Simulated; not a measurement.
# ScSi, a composed functional: a self-consistent calculation at fixed positions

Program: an electronic-structure code (development build), plane waves with its own PAW datasets. The cell is a known structure type with other elements put in, then strained and with its atoms displaced. It was generated, and needn't be a real material.

## Input

Lengths are in Å, energies in eV and positions fractional. Keys for the starting density, mixing and convergence are left out.

```yaml
crystal:
  lattice:
    - [-0.129036, 2.795327, 2.787407]
    - [2.633075, -0.069783, 2.728154]
    - [2.658386, 2.761386, -0.095095]
  atoms:
    - { symbol: Sc, position: [0.504142, 0.504208, 0.497014] }
    - { symbol: Si, position: [0.007965, 0.987326, 0.002368] }
kpoints:
  mp_grid: { grid: [3, 4, 3], shift: [0, 0, 0] }
magnetization:
  spin_polarized: false
scf:
  occupations: { method: fermi_dirac, width: 0.113 }
hamiltonian:
  pseudopotentials: { kind: paw }
  xc:
    exchange: hjs_pbesol
    correlation: pbesol
    exx: { coeff: 0.306, omega: 0.216 }
basis:
  ecutwfc: 420
```

## Result

The hybrid ran on the mesh above. Its free energy and density were then corrected to a 6×6×6 mesh, by adding the change that a PBEsol run showed between the two meshes.

- Free energy: -2748.3479 eV per cell, -1374.1739 eV per atom (its zero depends on the PAW datasets)
- Valence electrons: 15
- k-points at the start of the run: 19
- Spin: not polarised

Electrons near each atom are the smooth valence density's integral over a sphere (radii in Å: Sc 1.40, Si 1.40). The spheres may overlap, only waves up to 11 Å⁻¹ are summed, and the values aren't ionic charges.

| Atom | Electrons |
|---|---|
| Sc 1 | 9.45 |
| Si 2 | 3.27 |

Long-wave Fourier components of the smooth valence density, as its integral over the cell times exp(-iG·r), in electrons:

| h k l | d, Å | Re | Im |
|---|---|---|---|
| 1 0 0 | 3.291 | -5.35 | 0.10 |
| 0 0 1 | 3.236 | -5.30 | -0.15 |
| 0 1 0 | 3.196 | -5.29 | 0.28 |
| 1 1 1 | 3.090 | -5.17 | 0.24 |
| 1 0 1 | 2.812 | 6.72 | -0.10 |
| 1 1 0 | 2.802 | 6.68 | -0.28 |
| 0 1 1 | 2.706 | 6.34 | 0.01 |
| 1 0 -1 | 2.003 | 4.01 | -0.18 |
| 0 1 -1 | 1.999 | 4.05 | -0.18 |
| 1 -1 0 | 1.988 | 3.99 | 0.00 |
| 2 1 1 | 1.970 | 3.99 | -0.24 |
| 1 1 2 | 1.913 | 3.81 | -0.06 |
| 1 2 1 | 1.894 | 3.71 | -0.22 |
| 1 1 -1 | 1.712 | -3.38 | 0.22 |

This state isn't known to be the ground state.
